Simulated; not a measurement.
# NiSnF6, PBE: a self-consistent calculation at fixed positions

Program: an electronic-structure code (development build), plane waves with its own PAW datasets. The cell is strained, with displaced atoms. It was generated, and needn't be a real material.

## Input

Lengths are in Å, energies in eV and positions fractional. Keys for the starting density, mixing and convergence are left out.

```yaml
crystal:
  lattice:
    - [2.543852, 4.413152, 0.034375]
    - [-2.607971, 4.450171, -0.004747]
    - [-2.551762, 1.510959, 4.582489]
  atoms:
    - { symbol: Ni, position: [0.522527, 0.005055, 0.497314] }
    - { symbol: Sn, position: [0.981037, 0.007643, 0.005739] }
    - { symbol: F, position: [0.42737, 0.552778, 0.233818] }
    - { symbol: F, position: [0.99872, 0.189272, 0.236055] }
    - { symbol: F, position: [0.814547, 0.790384, 0.222101] }
    - { symbol: F, position: [0.575001, 0.432708, 0.761957] }
    - { symbol: F, position: [0.956347, 0.828153, 0.765558] }
    - { symbol: F, position: [0.196259, 0.230929, 0.72509] }
kpoints:
  mp_grid: { grid: [4, 5, 4], shift: [0.0, 0.0, 0.5] }
magnetization:
  spin_polarized: false
scf:
  occupations: { method: fermi_dirac }
  lower_state_search: "off"
hamiltonian:
  pseudopotentials: { kind: paw }
  xc: pbe
basis:
  ecutwfc: 420
```

## Result

- Free energy: -16710.8570 eV per cell, -2088.8571 eV per atom (its zero depends on the PAW datasets)
- Energy extrapolated to zero smearing: -16710.7018 eV per cell
- Valence electrons: 74
- k-points at the start of the run: 40
- Spin: not polarised

Electrons near each atom are the smooth valence density's integral over a sphere (radii in Å: Ni 1.38, Sn 1.40, F 0.96). The spheres may overlap, only waves up to 11 Å⁻¹ are summed, and the values aren't ionic charges.

| Atom | Electrons |
|---|---|
| Ni 1 | 16.61 |
| Sn 2 | 13.45 |
| F 3 | 6.66 |
| F 4 | 6.72 |
| F 5 | 6.84 |
| F 6 | 6.72 |
| F 7 | 6.71 |
| F 8 | 6.65 |

Long-wave Fourier components of the smooth valence density, as the integral over the cell of the density times exp(-iG·r), in electrons:

| h k l | d, Å | Re | Im |
|---|---|---|---|
| 0 0 1 | 4.597 | -2.60 | -0.58 |
| 0 1 1 | 4.250 | -0.11 | 1.47 |
| 1 0 0 | 4.234 | 0.59 | 4.98 |
| 1 1 0 | 4.210 | 0.73 | 5.16 |
| 0 1 0 | 3.775 | 20.0 | -1.88 |
| 1 1 1 | 3.739 | 20.9 | -2.34 |
| 1 0 -1 | 3.697 | 19.5 | 1.69 |
| 1 0 1 | 2.742 | 23.9 | 0.18 |
| 0 1 2 | 2.720 | 22.5 | -0.23 |
| 1 1 -1 | 2.712 | 24.6 | 0.75 |
| 1 2 1 | 2.579 | 6.55 | -2.43 |
| 1 -1 -1 | 2.575 | 6.69 | -1.47 |
| 2 1 0 | 2.547 | 4.00 | -1.34 |
| 0 1 -1 | 2.359 | -9.70 | 2.05 |

This state isn't known to be the ground state. Spin polarisation was switched off, and a magnetic state may lie much lower.
